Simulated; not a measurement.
# HgCl, a composed functional: a self-consistent calculation at fixed positions

Program: an electronic-structure code (development build), plane waves with its own PAW datasets. The cell is a known structure type with other elements put in, then strained and with its atoms displaced. It was generated, and needn't be a real material.

## Input

Lengths are in Å, energies in eV and positions fractional. Keys for the starting density, mixing and convergence are left out.

```yaml
crystal:
  lattice:
    - [0.034693, 2.853899, 2.956646]
    - [2.938543, -0.01425, 3.005589]
    - [2.982836, 2.947136, -0.058543]
  atoms:
    - { symbol: Hg, position: [0.490342, 0.447585, 0.58261] }
    - { symbol: Cl, position: [0.962105, 0.95484, 0.054177] }
kpoints:
  mp_grid: { grid: [5, 5, 5], shift: [0.5, 0.0, 0.0] }
magnetization:
  spin_polarized: false
scf:
  occupations: { method: fermi_dirac, width: 0.0109 }
  lower_state_search: "off"
hamiltonian:
  pseudopotentials: { kind: paw }
  xc:
    exchange: { pbe: { weight: 1.0, kappa: 0.803, mu: 0.2128 } }
    correlation: pbe
basis:
  ecutwfc: 420
```

## Result

- Free energy: -14880.8970 eV per cell, -7440.4485 eV per atom (its zero depends on the PAW datasets)
- Energy extrapolated to zero smearing: -14880.8968 eV per cell
- Valence electrons: 27
- k-points at the start of the run: 63
- Spin: not polarised

Electrons near each atom are the smooth valence density's integral over a sphere (radii in Å: Hg 1.40, Cl 1.28). The spheres may overlap, only waves up to 11 Å⁻¹ are summed, and the values aren't ionic charges.

| Atom | Electrons |
|---|---|
| Hg 1 | 18.42 |
| Cl 2 | 6.11 |

Long-wave Fourier components of the smooth valence density, as the integral over the cell of the density times exp(-iG·r), in electrons:

| h k l | d, Å | Re | Im |
|---|---|---|---|
| 0 0 1 | 3.486 | -8.18 | 5.52 |
| 0 1 0 | 3.415 | -9.10 | -3.31 |
| 1 1 1 | 3.395 | -9.61 | 2.48 |
| 1 0 0 | 3.341 | -9.67 | 0.11 |
| 1 1 0 | 3.009 | 14.6 | 6.51 |
| 0 1 1 | 2.942 | 15.5 | -2.51 |
| 1 0 1 | 2.905 | 14.2 | -5.72 |
| 0 1 -1 | 2.129 | 7.05 | 7.43 |
| 1 0 -1 | 2.106 | 8.43 | 5.52 |
| 1 2 1 | 2.101 | 9.70 | 2.40 |
| 1 1 2 | 2.096 | 8.28 | -5.32 |
| 2 1 1 | 2.053 | 9.49 | 0.05 |
| 1 -1 0 | 2.040 | 9.25 | -2.21 |
| 1 1 -1 | 1.829 | -3.51 | -4.59 |

This state isn't known to be the ground state.
